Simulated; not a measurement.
# Li2SnCu, PBE +U: a self-consistent calculation at fixed positions

Program: an electronic-structure code (development build), plane waves with its own PAW datasets. The cell is strained, with displaced atoms. It was generated, and needn't be a real material.

## Input

Lengths are in Å, energies in eV and positions fractional. Keys for the starting density, mixing and convergence are left out.

```yaml
crystal:
  lattice:
    - [-0.018583, 3.323649, 3.364338]
    - [3.084573, 0.07975, 3.266005]
    - [3.054634, 3.195377, 0.109688]
  atoms:
    - { symbol: Li, position: [0.513079, 0.48305, 0.519124] }
    - { symbol: Sn, position: [0.998662, 0.012709, 0.00904] }
    - { symbol: Cu, position: [0.757733, 0.753303, 0.765718], spin: 1.0 }
    - { symbol: Li, position: [0.258773, 0.239115, 0.229453] }
kpoints:
  mp_grid: { grid: [5, 5, 5], shift: [0.5, 0.5, 0.5] }
magnetization:
  spin_polarized: true
scf:
  occupations: { method: fermi_dirac }
hamiltonian:
  pseudopotentials: { kind: paw }
  xc: pbe
  hubbard:
    sites: [{ species: Cu, l: d, u_eff: 3.8 }]
    projectors: all-electron-ortho-atomic
basis:
  ecutwfc: 420
```

## Result

- Free energy: -13059.6754 eV per cell, -3264.9188 eV per atom (its zero depends on the PAW datasets)
- Energy extrapolated to zero smearing: -13059.6606 eV per cell
- Valence electrons: 39
- k-points at the start of the run: 63
- Spin: collinear, with every site's spin moment under 0.01 μB

Electrons near each atom are the smooth valence density's integral over a sphere (radii in Å: Li 1.40, Sn 1.40, Cu 1.40). The spheres may overlap, only waves up to 11 Å⁻¹ are summed, and the values aren't ionic charges.

| Atom | Electrons |
|---|---|
| Li 1 | 2.71 |
| Sn 2 | 12.30 |
| Cu 3 | 18.48 |
| Li 4 | 2.84 |

Eigenvalues of the Hubbard occupation matrices (spin up; spin down):

- Cu 3 3d: 0.98 0.98 0.98 0.99 0.99; 0.98 0.98 0.98 0.99 0.99

Long-wave Fourier components of the smooth valence density, as the integral over the cell of the density times exp(-iG·r), in electrons:

| h k l | d, Å | Re | Im |
|---|---|---|---|
| 1 0 0 | 3.765 | 8.26 | 14.1 |
| 1 1 1 | 3.735 | 4.51 | -14.6 |
| 0 1 0 | 3.622 | 7.83 | 12.7 |
| 0 0 1 | 3.575 | 9.12 | 13.3 |
| 1 1 0 | 3.255 | -6.39 | 0.44 |
| 1 0 1 | 3.214 | -6.29 | 1.25 |
| 0 1 1 | 3.079 | -6.37 | 0.23 |
| 2 1 1 | 2.364 | 22.0 | -3.66 |
| 1 2 1 | 2.242 | 21.1 | -3.21 |
| 1 -1 0 | 2.241 | 21.4 | -0.31 |
| 1 0 -1 | 2.232 | 21.4 | 0.77 |
| 0 1 -1 | 2.217 | 21.2 | 1.07 |
| 1 1 2 | 2.206 | 20.6 | -4.22 |
| 2 1 0 | 1.986 | 2.37 | -9.98 |

This state isn't known to be the ground state.
